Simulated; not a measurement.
# F2La2Se2, r2SCAN: a self-consistent calculation at fixed positions

Program: an electronic-structure code (development build), plane waves with its own PAW datasets. The cell is a known structure type with other elements put in, at an estimated volume. It was generated, and needn't be a real material.

## Input

Lengths are in Å, energies in eV and positions fractional. Keys for the starting density, mixing and convergence are left out.

```yaml
crystal:
  lattice:
    - [4.199945, 0.0, 0.0]
    - [0.0, 4.199945, 0.0]
    - [0.0, 0.0, 7.245992]
  atoms:
    - { symbol: F, position: [0.75, 0.25, 0.0] }
    - { symbol: F, position: [0.25, 0.75, 0.0] }
    - { symbol: La, position: [0.25, 0.25, 0.2305] }
    - { symbol: La, position: [0.75, 0.75, 0.7695] }
    - { symbol: Se, position: [0.25, 0.25, 0.648] }
    - { symbol: Se, position: [0.75, 0.75, 0.352] }
kpoints:
  mp_grid: { grid: [4, 4, 3], shift: [0.5, 0.5, 0.0] }
magnetization:
  spin_polarized: false
scf:
  occupations: { method: fermi_dirac, width: 0.017 }
  lower_state_search: "off"
hamiltonian:
  pseudopotentials: { kind: paw }
  xc: r2scan
basis:
  ecutwfc: 500
```

## Result

- Free energy: -25119.2302 eV per cell, -4186.5384 eV per atom (its zero depends on the PAW datasets)
- Energy extrapolated to zero smearing: -25119.2302 eV per cell
- Valence electrons: 68
- k-points at the start of the run: 6
- Spin: not polarised

Electrons near each atom are the smooth valence density's integral over a sphere (radii in Å: F 0.96, La 1.40, Se 1.40). The spheres may overlap, only waves up to 11 Å⁻¹ are summed, and the values aren't ionic charges.

| Atom | Electrons |
|---|---|
| F 1 | 6.72 |
| F 2 | 6.72 |
| La 3 | 8.07 |
| La 4 | 8.07 |
| Se 5 | 15.21 |
| Se 6 | 15.21 |

Long-wave Fourier components of the smooth valence density, as its integral over the cell times exp(-iG·r), in electrons:

| h k l | d, Å | Re | Im |
|---|---|---|---|
| 0 0 1 | 7.246 | -2.24 | 0.00 |
| 0 1 1 | 3.634 | 9.33 | 0.00 |
| 0 1 -1 | 3.634 | -9.33 | 0.00 |
| 1 0 1 | 3.634 | 9.33 | 0.00 |
| 1 0 -1 | 3.634 | -9.33 | 0.00 |
| 0 0 2 | 3.623 | -5.15 | 0.00 |
| 1 1 0 | 2.970 | -18.6 | 0.00 |
| 1 -1 0 | 2.970 | 18.6 | 0.00 |
| 1 1 1 | 2.748 | 22.0 | 0.00 |
| 1 1 -1 | 2.748 | 22.0 | 0.00 |
| 1 -1 1 | 2.748 | -22.0 | 0.00 |
| 1 -1 -1 | 2.748 | -22.0 | 0.00 |
| 0 1 2 | 2.743 | -21.3 | 0.00 |
| 0 1 -2 | 2.743 | 21.3 | 0.00 |

This state isn't known to be the ground state.
